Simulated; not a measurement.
# Cu2Mo2O8, PBE +U: a self-consistent calculation at fixed positions

Program: an electronic-structure code (development build), plane waves with its own PAW datasets. The cell is a known structure type with other elements put in, at an estimated volume. It was generated, and needn't be a real material.

## Input

Lengths are in Å, energies in eV and positions fractional. Keys for the starting density, mixing and convergence are left out.

```yaml
crystal:
  lattice:
    - [4.70262716, 0.0, 0.0]
    - [0.73251007, 5.79027714, 0.0]
    - [-0.20775499, -0.11364056, 4.87431408]
  atoms:
    - { symbol: Cu, position: [0.4962, 0.6621, 0.2362] }
    - { symbol: Cu, position: [0.5038, 0.3379, 0.7638] }
    - { symbol: Mo, position: [0.0166, 0.1745, 0.267] }
    - { symbol: Mo, position: [0.9834, 0.8255, 0.733] }
    - { symbol: O, position: [0.2481, 0.3556, 0.4171] }
    - { symbol: O, position: [0.7519, 0.6444, 0.5829] }
    - { symbol: O, position: [0.2243, 0.8769, 0.4324] }
    - { symbol: O, position: [0.7757, 0.1231, 0.5676] }
    - { symbol: O, position: [0.7293, 0.3859, 0.0956] }
    - { symbol: O, position: [0.2707, 0.6141, 0.9044] }
    - { symbol: O, position: [0.7845, 0.9036, 0.0512] }
    - { symbol: O, position: [0.2155, 0.0964, 0.9488] }
kpoints:
  mp_grid: { grid: [4, 3, 4], shift: [0.5, 0.0, 0.0] }
magnetization:
  spin_polarized: true
scf:
  occupations: { method: cold, width: 0.0189 }
hamiltonian:
  pseudopotentials: { kind: paw }
  xc: pbe
  hubbard: { projectors: atomic, sites: [{ species: Cu, l: d, u_eff: 2.44 }] }
basis:
  ecutwfc: 420
```

## Result

- Free energy: -27698.2925 eV per cell, -2308.1910 eV per atom (its zero depends on the PAW datasets)
- Energy extrapolated to zero smearing: -27698.2925 eV per cell
- Valence electrons: 114
- k-points at the start of the run: 24 (the crystal's symmetry wasn't imposed)
- Spin: collinear
- Total spin moment of the cell: about 0.0 μB

Electrons near each atom are the smooth valence density's integral over a sphere (radii in Å: Cu 1.40, Mo 1.40, O 0.95). The spheres may overlap, only waves up to 11 Å⁻¹ are summed, and the values aren't ionic charges. The spin moments are the program's own, from other spheres that don't overlap.

| Atom | Electrons | Spin moment, μB |
|---|---|---|
| Cu 1 | 18.90 | 0.58 |
| Cu 2 | 18.90 | -0.58 |
| Mo 3 | 13.83 | -0.01 |
| Mo 4 | 13.83 | 0.01 |
| O 5 | 5.75 | -0.04 |
| O 6 | 5.75 | 0.04 |
| O 7 | 5.76 | 0.04 |
| O 8 | 5.76 | -0.04 |
| O 9 | 5.71 | -0.02 |
| O 10 | 5.71 | 0.02 |
| O 11 | 5.68 | 0.00 |
| O 12 | 5.68 | 0.00 |

Long-wave Fourier components of the smooth valence density, as the integral over the cell of the density times exp(-iG·r), in electrons:

| h k l | d, Å | Re | Im |
|---|---|---|---|
| 0 1 0 | 5.789 | -5.86 | 0.00 |
| 0 0 1 | 4.874 | 0.70 | 0.00 |
| 1 0 0 | 4.662 | -9.92 | 0.00 |
| 1 1 0 | 3.874 | 27.7 | 0.00 |
| 0 1 -1 | 3.772 | -9.54 | 0.00 |
| 0 1 1 | 3.686 | 5.81 | 0.00 |
| 1 0 -1 | 3.437 | -2.15 | 0.00 |
| 1 -1 0 | 3.428 | 28.2 | 0.00 |
| 1 0 1 | 3.305 | -7.65 | 0.00 |
| 1 1 -1 | 3.107 | 41.6 | 0.00 |
| 1 1 1 | 2.964 | -35.2 | 0.00 |
| 0 2 0 | 2.894 | -18.9 | 0.00 |
| 1 -1 -1 | 2.824 | -32.2 | 0.00 |
| 1 -1 1 | 2.784 | 34.3 | 0.00 |

This state isn't known to be the ground state.
